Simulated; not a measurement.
# Ho7Cr6, LDA: a self-consistent calculation at fixed positions

Program: an electronic-structure code (development build), plane waves with its own PAW datasets. The system is an isolated atom, molecule or cluster in a periodic box.

## Input

Lengths are in Å, energies in eV and positions fractional. Keys for the starting density, mixing and convergence are left out.

```yaml
crystal:
  lattice:
    - [18.632729, 0.0, 0.0]
    - [0.0, 17.371252, 0.0]
    - [0.0, 0.0, 15.574392]
  atoms:
    - { symbol: Ho, position: [0.319294687, 0.481841319, 0.543964336] }
    - { symbol: Ho, position: [0.401814563, 0.342481432, 0.430669891] }
    - { symbol: Ho, position: [0.408787524, 0.645619051, 0.618005548] }
    - { symbol: Cr, position: [0.420445185, 0.512515821, 0.609066926] }
    - { symbol: Ho, position: [0.500049101, 0.499316011, 0.494983118] }
    - { symbol: Cr, position: [0.386761649, 0.472231682, 0.430576491] }
    - { symbol: Cr, position: [0.510367774, 0.363371614, 0.497072876] }
    - { symbol: Ho, position: [0.584957955, 0.352370121, 0.381994452] }
    - { symbol: Ho, position: [0.588804344, 0.657518568, 0.569852726] }
    - { symbol: Cr, position: [0.485770256, 0.631804248, 0.5040217] }
    - { symbol: Cr, position: [0.604384895, 0.528955867, 0.565595783] }
    - { symbol: Ho, position: [0.680705313, 0.516105011, 0.443305776] }
    - { symbol: Cr, position: [0.573115038, 0.481357027, 0.388433614] }
kpoints:
  mp_grid: { grid: [1, 1, 1], shift: [0.0, 0.0, 0.0] }
magnetization:
  spin_polarized: false
scf:
  occupations: { method: cold, width: 0.0199 }
  lower_state_search: "off"
hamiltonian:
  pseudopotentials: { kind: paw }
  xc: lda
basis:
  ecutwfc: 420
```

## Result

- Free energy: -97587.1763 eV per cell, -7506.7059 eV per atom (its zero depends on the PAW datasets)
- Energy extrapolated to zero smearing: -97587.1702 eV per cell
- Valence electrons: 231
- k-points at the start of the run: 1
- Spin: not polarised

Electrons near each atom are the smooth valence density's integral over a sphere (radii in Å: Ho 1.40, Cr 1.40). The spheres may overlap, only waves up to 11 Å⁻¹ are summed, and the values aren't ionic charges.

| Atom | Electrons |
|---|---|
| Ho 1 | 19.61 |
| Ho 2 | 19.43 |
| Ho 3 | 19.38 |
| Cr 4 | 13.93 |
| Ho 5 | 20.34 |
| Cr 6 | 13.98 |
| Cr 7 | 13.80 |
| Ho 8 | 19.45 |
| Ho 9 | 19.51 |
| Cr 10 | 13.94 |
| Cr 11 | 13.83 |
| Ho 12 | 19.37 |
| Cr 13 | 14.17 |

Long-wave Fourier components of the smooth valence density, as its integral over the cell times exp(-iG·r), in electrons:

| h k l | d, Å | Re | Im |
|---|---|---|---|
| 1 0 0 | 18.633 | -182 | -3.14 |
| 0 1 0 | 17.371 | -183 | -1.23 |
| 0 0 1 | 15.574 | -201 | -2.52 |
| 1 1 0 | 12.706 | 134 | 3.13 |
| 1 -1 0 | 12.706 | 146 | 1.67 |
| 1 0 1 | 11.950 | 175 | 4.60 |
| 1 0 -1 | 11.950 | 140 | 1.60 |
| 0 1 1 | 11.596 | 121 | 3.45 |
| 0 1 -1 | 11.596 | 198 | -1.29 |
| 1 1 1 | 9.845 | -96.9 | -3.78 |
| 1 1 -1 | 9.845 | -131 | -2.22 |
| 1 -1 1 | 9.845 | -179 | -3.89 |
| 1 -1 -1 | 9.845 | -82.6 | 0.15 |
| 2 0 0 | 9.316 | 75.0 | 3.16 |

This state isn't known to be the ground state.
